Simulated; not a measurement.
# EuB6, PBE +U: a self-consistent calculation at fixed positions

Program: an electronic-structure code (development build), plane waves with its own PAW datasets. The cell matches entry 1008905 of the Crystallography Open Database, at 0.975 times its volume per atom.

## Input

Lengths are in Å, energies in eV and positions fractional. Keys for the starting density, mixing and convergence are left out.

```yaml
crystal:
  lattice:
    - [4.15416406, 0.0, 0.0]
    - [0.0, 4.15416406, 0.0]
    - [0.0, 0.0, 4.15416406]
  atoms:
    - { symbol: Eu, position: [0.0, 0.0, 0.0] }
    - { symbol: B, position: [0.2043, 0.5, 0.5] }
    - { symbol: B, position: [0.5, 0.2043, 0.5] }
    - { symbol: B, position: [0.7957, 0.5, 0.5] }
    - { symbol: B, position: [0.5, 0.7957, 0.5] }
    - { symbol: B, position: [0.5, 0.5, 0.2043] }
    - { symbol: B, position: [0.5, 0.5, 0.7957] }
kpoints:
  mp_grid: { grid: [4, 4, 4], shift: [0.5, 0.5, 0.5] }
magnetization:
  spin_polarized: true
scf:
  occupations: { method: fermi_dirac }
hamiltonian:
  pseudopotentials: { kind: paw }
  xc: pbe
  hubbard:
    projectors: atomic
    sites: [{ species: Eu, l: f, u: 5.5, j: 0.52 }]
basis:
  ecutwfc: 420
```

## Result

- Free energy: -9704.9405 eV per cell, -1386.4201 eV per atom (its zero depends on the PAW datasets)
- Energy extrapolated to zero smearing: -9704.9399 eV per cell
- Valence electrons: 35
- k-points at the start of the run: 4
- Spin: collinear
- Total spin moment of the cell: about 7.0 μB

Electrons near each atom are the smooth valence density's integral over a sphere (radii in Å: Eu 1.40, B 1.15). The spheres may overlap, only waves up to 11 Å⁻¹ are summed, and the values aren't ionic charges. The spin moments are the program's own, from other spheres that don't overlap.

| Atom | Electrons | Spin moment, μB |
|---|---|---|
| Eu 1 | 14.83 | 6.85 |
| B 2 | 3.61 | 0.00 |
| B 3 | 3.61 | 0.00 |
| B 4 | 3.61 | 0.00 |
| B 5 | 3.61 | 0.00 |
| B 6 | 3.61 | 0.00 |
| B 7 | 3.61 | 0.00 |

Eigenvalues of the Hubbard occupation matrices (spin up; spin down):

- Eu 1 4f: 0.99 0.99 0.99 0.99 0.99 0.99 1.00; 0.00 0.00 0.00 0.00 0.00 0.00 0.01

Long-wave Fourier components of the smooth valence density, as its integral over the cell times exp(-iG·r), in electrons:

| h k l | d, Å | Re | Im |
|---|---|---|---|
| 0 0 1 | 4.154 | 5.21 | 0.00 |
| 0 1 0 | 4.154 | 5.21 | 0.00 |
| 1 0 0 | 4.154 | 5.21 | 0.00 |
| 0 1 1 | 2.937 | 10.8 | 0.00 |
| 0 1 -1 | 2.937 | 10.8 | 0.00 |
| 1 0 1 | 2.937 | 10.8 | 0.00 |
| 1 0 -1 | 2.937 | 10.8 | 0.00 |
| 1 1 0 | 2.937 | 10.8 | 0.00 |
| 1 -1 0 | 2.937 | 10.8 | 0.00 |
| 1 1 1 | 2.398 | 9.49 | 0.00 |
| 1 1 -1 | 2.398 | 9.49 | 0.00 |
| 1 -1 1 | 2.398 | 9.49 | 0.00 |
| 1 -1 -1 | 2.398 | 9.49 | 0.00 |
| 0 0 2 | 2.077 | 7.84 | 0.00 |

This state isn't known to be the ground state.
